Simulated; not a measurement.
# C, r2SCAN: a self-consistent calculation at fixed positions

Program: an electronic-structure code (development build), plane waves with its own PAW datasets. The cell is a known structure type with other elements put in, at an estimated volume. It was generated, and needn't be a real material.

## Input

Lengths are in Å, energies in eV and positions fractional. Keys for the starting density, mixing and convergence are left out.

```yaml
crystal:
  lattice:
    - [-2.681512, 2.681512, 2.681512]
    - [2.681512, -2.681512, 2.681512]
    - [2.681512, 2.681512, -2.681512]
  atoms:
    - { symbol: C, position: [0.0, 0.0, 0.0] }
kpoints:
  mp_grid: { grid: [5, 5, 5], shift: [0.5, 0.5, 0.5] }
magnetization:
  spin_polarized: false
scf:
  occupations: { method: fermi_dirac }
  lower_state_search: "off"
hamiltonian:
  pseudopotentials: { kind: paw }
  xc: r2scan
basis:
  ecutwfc: 500
```

## Result

- Free energy: -242.4154 eV per cell, -242.4154 eV per atom (its zero depends on the PAW datasets)
- Energy extrapolated to zero smearing: -242.2870 eV per cell
- Valence electrons: 4
- k-points at the start of the run: 10
- Spin: not polarised

Electrons near each atom are the smooth valence density's integral over a sphere (radii in Å: C 1.06). The spheres may overlap, only waves up to 11 Å⁻¹ are summed, and the values aren't ionic charges.

| Atom | Electrons |
|---|---|
| C 1 | 2.82 |

Long-wave Fourier components of the smooth valence density, as its integral over the cell times exp(-iG·r), in electrons:

| h k l | d, Å | Re | Im |
|---|---|---|---|
| 0 0 1 | 3.792 | 2.57 | 0.00 |
| 0 1 0 | 3.792 | 2.57 | 0.00 |
| 0 1 -1 | 3.792 | 2.57 | 0.00 |
| 1 0 0 | 3.792 | 2.57 | 0.00 |
| 1 0 -1 | 3.792 | 2.57 | 0.00 |
| 1 -1 0 | 3.792 | 2.57 | 0.00 |
| 1 1 -1 | 2.682 | 1.77 | 0.00 |
| 1 -1 1 | 2.682 | 1.77 | 0.00 |
| 1 -1 -1 | 2.682 | 1.77 | 0.00 |
| 0 1 1 | 2.189 | 1.25 | 0.00 |
| 0 1 -2 | 2.189 | 1.25 | 0.00 |
| 0 2 -1 | 2.189 | 1.25 | 0.00 |
| 1 0 1 | 2.189 | 1.25 | 0.00 |
| 1 0 -2 | 2.189 | 1.25 | 0.00 |

This state isn't known to be the ground state.
